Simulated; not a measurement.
# Sb5Gd2Ba2Au2, PBE: a self-consistent calculation at fixed positions

Program: an electronic-structure code (development build), plane waves with its own PAW datasets. The cell is a crystal's, with a point defect. It was generated, and needn't be a real material.

## Input

Lengths are in Å, energies in eV and positions fractional. Keys for the starting density, mixing and convergence are left out.

```yaml
crystal:
  lattice:
    - [4.286853, 0.002743, -0.001974]
    - [2.138856, -7.201686, -0.000422]
    - [0.004995, 0.000858, -10.912913]
  atoms:
    - { symbol: Sb, position: [0.418311, 0.287873, 0.947212] }
    - { symbol: Sb, position: [0.643832, 0.707516, 0.432566] }
    - { symbol: Sb, position: [0.599936, 0.717997, 0.051963] }
    - { symbol: Sb, position: [0.379063, 0.289552, 0.556001] }
    - { symbol: Gd, position: [0.084771, 0.001957, 0.999899] }
    - { symbol: Gd, position: [0.998395, 0.010081, 0.490771] }
    - { symbol: Ba, position: [0.74829, 0.459701, 0.760392] }
    - { symbol: Ba, position: [0.267481, 0.489892, 0.267114] }
    - { symbol: Sb, position: [0.896769, 0.175416, 0.256851] }
    - { symbol: Au, position: [0.390245, 0.080761, 0.755927] }
    - { symbol: Au, position: [0.572217, 0.923059, 0.243767] }
kpoints:
  mp_grid: { grid: [5, 3, 2], shift: [0.5, 0.0, 0.5] }
magnetization:
  spin_polarized: false
scf:
  occupations: { method: fermi_dirac }
  lower_state_search: "off"
hamiltonian:
  pseudopotentials: { kind: paw }
  xc: pbe
basis:
  ecutwfc: 420
```

## Result

- Free energy: -89275.1130 eV per cell, -8115.9194 eV per atom (its zero depends on the PAW datasets)
- Energy extrapolated to zero smearing: -89274.2719 eV per cell
- Valence electrons: 169
- k-points at the start of the run: 15
- Spin: not polarised

Electrons near each atom are the smooth valence density's integral over a sphere (radii in Å: Sb 1.40, Gd 1.40, Ba 1.40, Au 1.40). The spheres may overlap, only waves up to 11 Å⁻¹ are summed, and the values aren't ionic charges.

| Atom | Electrons |
|---|---|
| Sb 1 | 13.28 |
| Sb 2 | 13.25 |
| Sb 3 | 13.28 |
| Sb 4 | 13.24 |
| Gd 5 | 15.97 |
| Gd 6 | 15.91 |
| Ba 7 | 7.45 |
| Ba 8 | 7.49 |
| Sb 9 | 13.30 |
| Au 10 | 17.87 |
| Au 11 | 18.00 |

Long-wave Fourier components of the smooth valence density, as its integral over the cell times exp(-iG·r), in electrons:

| h k l | d, Å | Re | Im |
|---|---|---|---|
| 0 0 1 | 10.913 | 1.02 | -16.2 |
| 0 1 0 | 7.203 | 40.1 | -16.2 |
| 0 1 -1 | 6.012 | -21.3 | 8.22 |
| 0 1 1 | 6.011 | 25.4 | -4.79 |
| 0 0 2 | 5.457 | 8.98 | 6.56 |
| 0 1 -2 | 4.350 | -2.05 | 10.9 |
| 0 1 2 | 4.349 | -0.99 | 9.56 |
| 1 0 0 | 4.110 | -25.3 | -0.52 |
| 1 1 0 | 4.107 | -12.6 | -14.0 |
| 1 0 1 | 3.848 | 14.6 | -13.1 |
| 1 0 -1 | 3.845 | -27.9 | 1.46 |
| 1 1 1 | 3.845 | -5.45 | -14.9 |
| 1 1 -1 | 3.843 | 6.52 | 0.76 |
| 0 0 3 | 3.638 | 2.25 | 7.12 |

This state isn't known to be the ground state.
